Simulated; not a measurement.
# Tb2Mn2Si2, PBE: a self-consistent calculation at fixed positions

Program: an electronic-structure code (development build), plane waves with its own PAW datasets. The cell matches entry 1540847 of the Crystallography Open Database, at 1.008 times its volume per atom.

## Input

Lengths are in Å, energies in eV and positions fractional. Keys for the starting density, mixing and convergence are left out.

```yaml
crystal:
  lattice:
    - [4.01801682, 0.0, 0.0]
    - [0.0, 4.01801682, 0.0]
    - [0.0, 0.0, 7.15160868]
  atoms:
    - { symbol: Tb, position: [0.0, 0.5, 0.666], spin: 6.0 }
    - { symbol: Tb, position: [0.5, 0.0, 0.334], spin: -6.0 }
    - { symbol: Mn, position: [0.0, 0.0, 0.0], spin: 4.5 }
    - { symbol: Mn, position: [0.5, 0.5, 0.0], spin: -4.5 }
    - { symbol: Si, position: [0.0, 0.5, 0.216], spin: 0.0 }
    - { symbol: Si, position: [0.5, 0.0, 0.784], spin: 0.0 }
kpoints:
  mp_grid: { grid: [5, 5, 3], shift: [0.5, 0.5, 0.0] }
magnetization:
  spin_polarized: true
scf:
  occupations: { method: fermi_dirac }
hamiltonian:
  pseudopotentials: { kind: paw }
  xc: pbe
basis:
  ecutwfc: 420
```

## Result

- Free energy: -28960.0102 eV per cell, -4826.6684 eV per atom (its zero depends on the PAW datasets)
- Energy extrapolated to zero smearing: -28959.7436 eV per cell
- Valence electrons: 76
- k-points at the start of the run: 18
- Spin: collinear
- Total spin moment of the cell: about 0.0 μB

Electrons near each atom are the smooth valence density's integral over a sphere (radii in Å: Tb 1.40, Mn 1.40, Si 1.40). The spheres may overlap, only waves up to 11 Å⁻¹ are summed, and the values aren't ionic charges. The spin moments are the program's own, from other spheres that don't overlap.

| Atom | Electrons | Spin moment, μB |
|---|---|---|
| Tb 1 | 16.78 | 5.91 |
| Tb 2 | 16.78 | -5.91 |
| Mn 3 | 14.50 | 2.76 |
| Mn 4 | 14.50 | -2.76 |
| Si 5 | 3.52 | 0.01 |
| Si 6 | 3.52 | -0.01 |

Long-wave Fourier components of the smooth valence density, as its integral over the cell times exp(-iG·r), in electrons:

| h k l | d, Å | Re | Im |
|---|---|---|---|
| 0 0 1 | 7.152 | 12.1 | 0.00 |
| 0 0 2 | 3.576 | 6.82 | 0.00 |
| 0 1 1 | 3.503 | 0.00 | -19.0 |
| 0 1 -1 | 3.503 | 0.00 | 19.0 |
| 1 0 1 | 3.503 | 0.00 | 19.1 |
| 1 0 -1 | 3.503 | 0.00 | -19.1 |
| 1 1 0 | 2.841 | -3.79 | 0.00 |
| 1 -1 0 | 2.841 | -3.79 | 0.00 |
| 0 1 2 | 2.671 | 0.00 | 18.7 |
| 0 1 -2 | 2.671 | 0.00 | -18.7 |
| 1 0 2 | 2.671 | 0.00 | -18.8 |
| 1 0 -2 | 2.671 | 0.00 | 18.8 |
| 1 1 1 | 2.640 | 29.2 | 0.00 |
| 1 1 -1 | 2.640 | 29.2 | 0.00 |

A later search on this cell and these settings reached a state 7.7 meV per atom lower, so the state above isn't the ground state. An open f shell has many self-consistent states, and a run often ends in a higher one.
